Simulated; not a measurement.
# Rb2Fe4S6, PBE: a self-consistent calculation at fixed positions

Program: an electronic-structure code (development build), plane waves with its own PAW datasets. The cell is a slab in vacuum. It was generated, and needn't be a real material.

## Input

Lengths are in Å, energies in eV and positions fractional. Keys for the starting density, mixing and convergence are left out.

```yaml
crystal:
  lattice:
    - [7.337086, 0.0, 0.0]
    - [0.074046, -5.523618, 0.0]
    - [0.0, 0.0, 16.349947]
  atoms:
    - { symbol: Rb, position: [0.54333, 0.754267, 0.243704] }
    - { symbol: Rb, position: [0.135874, 0.240209, 0.385978] }
    - { symbol: Fe, position: [0.83045, 0.000185, 0.040254] }
    - { symbol: Fe, position: [0.064221, 0.49955, 0.166511] }
    - { symbol: Fe, position: [0.067218, 0.003675, 0.164987] }
    - { symbol: Fe, position: [0.827538, 0.501947, 0.042457] }
    - { symbol: S, position: [0.092049, 0.748882, 0.057033] }
    - { symbol: S, position: [0.805215, 0.244515, 0.155258] }
    - { symbol: S, position: [0.594968, 0.747421, 0.03632] }
    - { symbol: S, position: [0.301731, 0.246151, 0.173584] }
    - { symbol: S, position: [0.657055, 0.241804, 0.36236] }
    - { symbol: S, position: [0.039033, 0.742454, 0.272082] }
kpoints:
  mp_grid: { grid: [3, 3, 1], shift: [0.0, 0.5, 0.0] }
magnetization:
  spin_polarized: false
scf:
  occupations: { method: fermi_dirac }
  lower_state_search: "off"
hamiltonian:
  pseudopotentials: { kind: paw }
  xc: pbe
basis:
  ecutwfc: 420
```

## Result

- Free energy: -29870.8995 eV per cell, -2489.2416 eV per atom (its zero depends on the PAW datasets)
- Energy extrapolated to zero smearing: -29870.6189 eV per cell
- Valence electrons: 118
- k-points at the start of the run: 5
- Spin: not polarised

Electrons near each atom are the smooth valence density's integral over a sphere (radii in Å: Rb 1.40, Fe 1.40, S 1.32). The spheres may overlap, only waves up to 11 Å⁻¹ are summed, and the values aren't ionic charges.

| Atom | Electrons |
|---|---|
| Rb 1 | 7.45 |
| Rb 2 | 7.44 |
| Fe 3 | 15.60 |
| Fe 4 | 15.96 |
| Fe 5 | 15.95 |
| Fe 6 | 15.65 |
| S 7 | 5.38 |
| S 8 | 5.34 |
| S 9 | 5.30 |
| S 10 | 5.29 |
| S 11 | 4.99 |
| S 12 | 5.32 |

Long-wave Fourier components of the smooth valence density, as its integral over the cell times exp(-iG·r), in electrons:

| h k l | d, Å | Re | Im |
|---|---|---|---|
| 0 0 1 | 16.350 | 52.8 | -73.4 |
| 0 0 2 | 8.175 | 2.34 | -42.6 |
| 1 0 0 | 7.336 | 41.3 | 14.1 |
| 1 0 1 | 6.694 | 20.9 | -5.17 |
| 1 0 -1 | 6.694 | 28.3 | 47.3 |
| 0 1 0 | 5.524 | 0.78 | -0.37 |
| 1 0 2 | 5.460 | 5.51 | -0.33 |
| 1 0 -2 | 5.460 | -2.15 | 53.8 |
| 0 0 3 | 5.450 | -2.50 | -25.1 |
| 0 1 1 | 5.233 | -2.51 | 11.4 |
| 0 1 -1 | 5.233 | 2.05 | 12.1 |
| 0 1 2 | 4.577 | 7.07 | 1.42 |
| 0 1 -2 | 4.577 | -6.54 | 0.31 |
| 1 1 0 | 4.441 | -2.14 | -3.98 |

This state isn't known to be the ground state.
